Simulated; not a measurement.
# As4Se6, HSE06: a self-consistent calculation at fixed positions

Program: an electronic-structure code (development build), plane waves with its own PAW datasets. The cell is a known structure type with other elements put in, at an estimated volume. It was generated, and needn't be a real material. It carries a charge of -1 e.

## Input

Lengths are in Å, energies in eV and positions fractional. Keys for the starting density, mixing and convergence are left out.

```yaml
crystal:
  lattice:
    - [0.0, 3.823549, 0.0]
    - [6.826677, -1.911774, 0.0]
    - [0.830439, 0.0, -9.378855]
  atoms:
    - { symbol: As, position: [0.6129, 0.2258, 0.5596] }
    - { symbol: As, position: [0.3871, 0.7742, 0.4404] }
    - { symbol: As, position: [0.201, 0.402, 0.8592] }
    - { symbol: As, position: [0.799, 0.598, 0.1408] }
    - { symbol: Se, position: [0.0289, 0.0578, 0.7116] }
    - { symbol: Se, position: [0.9711, 0.9422, 0.2884] }
    - { symbol: Se, position: [0.778, 0.556, 0.6594] }
    - { symbol: Se, position: [0.222, 0.444, 0.3406] }
    - { symbol: Se, position: [0.3747, 0.7494, 0.9637] }
    - { symbol: Se, position: [0.6253, 0.2506, 0.0363] }
kpoints:
  mp_grid: { grid: [3, 2, 1], shift: [0, 0, 0] }
magnetization:
  spin_polarized: false
scf:
  occupations: { method: cold, width: 0.2911 }
hamiltonian:
  pseudopotentials: { kind: paw }
  xc: hse06
total_charge: -1
basis:
  ecutwfc: 420
```

## Result

The hybrid ran on the mesh above. Its free energy and density were then corrected to a 5×3×2 mesh, by adding the change that a PBE run showed between the two meshes.

- Free energy: -52243.1580 eV per cell, -5224.3158 eV per atom (its zero depends on the PAW datasets)
- Valence electrons: 157
- k-points at the start of the run: 4
- Spin: not polarised

Electrons near each atom are the smooth valence density's integral over a sphere (radii in Å: As 1.40, Se 1.40). The spheres may overlap, only waves up to 11 Å⁻¹ are summed, and the values aren't ionic charges.

| Atom | Electrons |
|---|---|
| As 1 | 13.82 |
| As 2 | 13.82 |
| As 3 | 13.74 |
| As 4 | 13.74 |
| Se 5 | 14.94 |
| Se 6 | 14.94 |
| Se 7 | 14.96 |
| Se 8 | 14.96 |
| Se 9 | 14.94 |
| Se 10 | 14.94 |

Long-wave Fourier components of the smooth valence density, as the integral over the cell of the density times exp(-iG·r), in electrons:

| h k l | d, Å | Re | Im |
|---|---|---|---|
| 0 0 1 | 9.379 | -2.47 | 0.00 |
| 0 1 0 | 6.800 | -18.3 | 0.00 |
| 0 1 1 | 5.752 | 6.98 | 0.00 |
| 0 1 -1 | 5.288 | -25.0 | 0.00 |
| 0 0 2 | 4.689 | 2.30 | 0.00 |
| 0 1 2 | 4.030 | -14.5 | 0.00 |
| 0 1 -2 | 3.711 | 4.96 | 0.00 |
| 1 -1 0 | 3.681 | 0.85 | 0.00 |
| 1 0 0 | 3.681 | 0.85 | 0.00 |
| 1 0 1 | 3.455 | -5.40 | 0.00 |
| 1 -1 -1 | 3.455 | -5.40 | 0.00 |
| 0 2 0 | 3.400 | -1.40 | 0.00 |
| 1 0 -1 | 3.399 | -3.73 | 0.00 |
| 1 -1 1 | 3.399 | -3.73 | 0.00 |

This state isn't known to be the ground state.
